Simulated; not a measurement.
# Ni4Si2O8, r2SCAN: a self-consistent calculation at fixed positions

Program: an electronic-structure code (development build), plane waves with its own PAW datasets. The cell is strained, with displaced atoms. It was generated, and needn't be a real material.

## Input

Lengths are in Å, energies in eV and positions fractional. Keys for the starting density, mixing and convergence are left out.

```yaml
crystal:
  lattice:
    - [0.008291, 4.149451, 4.170439]
    - [4.124363, 0.016971, 4.161759]
    - [4.077941, 4.094348, 0.063393]
  atoms:
    - { symbol: Ni, position: [0.621576, 0.627836, 0.630188] }
    - { symbol: Ni, position: [0.126889, 0.623369, 0.628573] }
    - { symbol: Ni, position: [0.624428, 0.627159, 0.126173] }
    - { symbol: Ni, position: [0.624911, 0.123415, 0.628897] }
    - { symbol: Si, position: [0.007549, 0.999465, 0.991443] }
    - { symbol: Si, position: [0.247702, 0.252689, 0.247314] }
    - { symbol: O, position: [0.372379, 0.36313, 0.369452] }
    - { symbol: O, position: [0.356021, 0.879197, 0.882421] }
    - { symbol: O, position: [0.370676, 0.364556, 0.892985] }
    - { symbol: O, position: [0.874459, 0.356089, 0.884715] }
    - { symbol: O, position: [0.891917, 0.373308, 0.372419] }
    - { symbol: O, position: [0.890818, 0.874757, 0.881305] }
    - { symbol: O, position: [0.368428, 0.895152, 0.362942] }
    - { symbol: O, position: [0.888747, 0.877136, 0.351422] }
kpoints:
  mp_grid: { grid: [4, 4, 4], shift: [0.0, 0.5, 0.0] }
magnetization:
  spin_polarized: false
scf:
  occupations: { method: fermi_dirac }
  lower_state_search: "off"
hamiltonian:
  pseudopotentials: { kind: paw }
  xc: r2scan
basis:
  ecutwfc: 500
```

## Result

- Free energy: -29207.6922 eV per cell, -2086.2637 eV per atom (its zero depends on the PAW datasets)
- Energy extrapolated to zero smearing: -29207.3430 eV per cell
- Valence electrons: 128
- k-points at the start of the run: 32
- Spin: not polarised

Electrons near each atom are the smooth valence density's integral over a sphere (radii in Å: Ni 1.38, Si 1.40, O 0.95). The spheres may overlap, only waves up to 11 Å⁻¹ are summed, and the values aren't ionic charges.

| Atom | Electrons |
|---|---|
| Ni 1 | 17.54 |
| Ni 2 | 17.52 |
| Ni 3 | 17.53 |
| Ni 4 | 17.49 |
| Si 5 | 6.27 |
| Si 6 | 6.12 |
| O 7 | 5.77 |
| O 8 | 5.81 |
| O 9 | 5.82 |
| O 10 | 5.78 |
| O 11 | 5.78 |
| O 12 | 5.79 |
| O 13 | 5.78 |
| O 14 | 5.78 |

Long-wave Fourier components of the smooth valence density, as the integral over the cell of the density times exp(-iG·r), in electrons:

| h k l | d, Å | Re | Im |
|---|---|---|---|
| 1 1 1 | 4.785 | -18.4 | -17.8 |
| 1 0 0 | 4.772 | -18.7 | 17.7 |
| 0 1 0 | 4.759 | -18.1 | 18.8 |
| 0 0 1 | 4.688 | -17.2 | 18.9 |
| 1 1 0 | 4.134 | 0.02 | -0.04 |
| 1 0 1 | 4.113 | -0.02 | -0.09 |
| 0 1 1 | 4.097 | -0.05 | 0.13 |
| 2 1 1 | 2.942 | 1.88 | 1.00 |
| 1 2 1 | 2.929 | 1.80 | -0.24 |
| 1 -1 0 | 2.916 | 1.65 | -0.40 |
| 1 0 -1 | 2.890 | 1.70 | 0.69 |
| 0 1 -1 | 2.890 | 1.77 | 0.64 |
| 1 1 2 | 2.889 | 1.72 | -0.10 |
| 2 2 1 | 2.509 | 18.4 | -18.9 |

This state isn't known to be the ground state. Spin polarisation was switched off, and a magnetic state may lie much lower.
